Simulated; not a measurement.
# Ag3BO3, a composed functional: a self-consistent calculation at fixed positions

Program: an electronic-structure code (development build), plane waves with its own PAW datasets. The cell is strained, with displaced atoms. It was generated, and needn't be a real material.

## Input

Lengths are in Å, energies in eV and positions fractional. Keys for the starting density, mixing and convergence are left out.

```yaml
crystal:
  lattice:
    - [4.850103, 2.678425, 1.188348]
    - [-5.000455, 2.971787, 1.105032]
    - [0.178883, -5.628871, 1.092722]
  atoms:
    - { symbol: Ag, position: [0.492683, 0.488807, 0.988369] }
    - { symbol: Ag, position: [0.999306, 0.510674, 0.50323] }
    - { symbol: Ag, position: [0.488064, 0.995009, 0.493396] }
    - { symbol: B, position: [0.991748, 0.994376, 0.998888] }
    - { symbol: O, position: [0.848967, 0.128221, 0.9856] }
    - { symbol: O, position: [0.002541, 0.862297, 0.139942] }
    - { symbol: O, position: [0.1302, 0.002791, 0.855215] }
kpoints:
  mp_grid: { grid: [3, 3, 4], shift: [0, 0, 0] }
magnetization:
  spin_polarized: false
scf:
  occupations: { method: fermi_dirac }
hamiltonian:
  pseudopotentials: { kind: paw }
  xc:
    exchange: hjs_pbesol
    correlation: pbesol
    exx: { coeff: 0.225, omega: 0.262 }
basis:
  ecutwfc: 420
```

## Result

The hybrid ran on the mesh above. Its free energy and density were then corrected to a 6×6×6 mesh, by adding the change that a PBEsol run showed between the two meshes.

- Free energy: -24464.5999 eV per cell, -3494.9428 eV per atom (its zero depends on the PAW datasets)
- Valence electrons: 78
- k-points at the start of the run: 19
- Spin: not polarised

Electrons near each atom are the smooth valence density's integral over a sphere (radii in Å: Ag 1.40, B 1.15, O 0.95). The spheres may overlap, only waves up to 11 Å⁻¹ are summed, and the values aren't ionic charges.

| Atom | Electrons |
|---|---|
| Ag 1 | 18.08 |
| Ag 2 | 18.10 |
| Ag 3 | 18.06 |
| B 4 | 5.51 |
| O 5 | 5.86 |
| O 6 | 5.87 |
| O 7 | 5.90 |

Long-wave Fourier components of the smooth valence density, as its integral over the cell times exp(-iG·r), in electrons:

| h k l | d, Å | Re | Im |
|---|---|---|---|
| 0 1 -1 | 5.016 | -8.36 | -3.76 |
| 1 -1 0 | 4.918 | -7.73 | -4.95 |
| 1 0 -1 | 4.763 | -7.74 | 3.49 |
| 1 0 0 | 3.158 | -1.27 | -1.15 |
| 0 1 0 | 3.147 | -0.90 | 0.51 |
| 0 0 1 | 3.128 | -1.40 | 1.19 |
| 1 -2 1 | 2.910 | -14.6 | -0.07 |
| 1 1 -2 | 2.814 | -14.3 | -0.30 |
| 2 -1 -1 | 2.762 | -13.8 | 0.51 |
| 1 -1 1 | 2.686 | 38.0 | 2.55 |
| 1 1 -1 | 2.659 | 38.2 | 1.05 |
| 1 -1 -1 | 2.595 | 37.7 | -0.01 |
| 0 2 -2 | 2.508 | 27.9 | -10.2 |
| 2 -2 0 | 2.459 | 28.4 | -7.05 |

This state isn't known to be the ground state.
